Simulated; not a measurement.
# Ni2GaNb, a composed functional: a self-consistent calculation at fixed positions

Program: an electronic-structure code (development build), plane waves with its own PAW datasets. The cell is a known structure type with other elements put in, at an estimated volume. It was generated, and needn't be a real material.

## Input

Lengths are in Å, energies in eV and positions fractional. Keys for the starting density, mixing and convergence are left out.

```yaml
crystal:
  lattice:
    - [0.0, 2.961909, 2.961909]
    - [2.961909, 0.0, 2.961909]
    - [2.961909, 2.961909, 0.0]
  atoms:
    - { symbol: Ni, position: [0.25, 0.25, 0.25] }
    - { symbol: Ni, position: [0.75, 0.75, 0.75] }
    - { symbol: Ga, position: [0.0, 0.0, 0.0] }
    - { symbol: Nb, position: [0.5, 0.5, 0.5] }
kpoints:
  mp_grid: { grid: [3, 3, 3], shift: [0, 0, 0] }
magnetization:
  spin_polarized: false
scf:
  occupations: { method: fermi_dirac, width: 0.0355 }
hamiltonian:
  pseudopotentials: { kind: paw }
  xc:
    exchange: pbe
    correlation: pbe
    exx: [{ coeff: 0.167, omega: 1.175 }, { coeff: 0.14 }]
basis:
  ecutwfc: 420
```

## Result

The hybrid ran on the mesh above. Its free energy and density were then corrected to a 5×5×5 mesh, by adding the change that a PBE run showed between the two meshes.

- Free energy: -20015.0513 eV per cell, -5003.7628 eV per atom (its zero depends on the PAW datasets)
- Valence electrons: 62
- k-points at the start of the run: 4
- Spin: not polarised

Electrons near each atom are the smooth valence density's integral over a sphere (radii in Å: Ni 1.38, Ga 1.40, Nb 1.40). The spheres may overlap, only waves up to 11 Å⁻¹ are summed, and the values aren't ionic charges.

| Atom | Electrons |
|---|---|
| Ni 1 | 18.14 |
| Ni 2 | 18.14 |
| Ga 3 | 12.60 |
| Nb 4 | 11.53 |

Long-wave Fourier components of the smooth valence density, as the integral over the cell of the density times exp(-iG·r), in electrons:

| h k l | d, Å | Re | Im |
|---|---|---|---|
| 0 0 1 | 3.420 | 2.03 | 0.00 |
| 0 1 0 | 3.420 | 2.03 | 0.00 |
| 1 0 0 | 3.420 | 2.03 | 0.00 |
| 1 1 1 | 3.420 | 2.03 | 0.00 |
| 0 1 1 | 2.962 | -11.5 | 0.00 |
| 1 0 1 | 2.962 | -11.5 | 0.00 |
| 1 1 0 | 2.962 | -11.5 | 0.00 |
| 0 1 -1 | 2.094 | 32.9 | 0.00 |
| 1 0 -1 | 2.094 | 32.9 | 0.00 |
| 1 1 2 | 2.094 | 32.9 | 0.00 |
| 1 2 1 | 2.094 | 32.9 | 0.00 |
| 1 -1 0 | 2.094 | 32.9 | 0.00 |
| 2 1 1 | 2.094 | 32.9 | 0.00 |
| 0 1 2 | 1.786 | 3.43 | 0.00 |

This state isn't known to be the ground state. Spin polarisation was switched off, and a magnetic state may lie much lower.
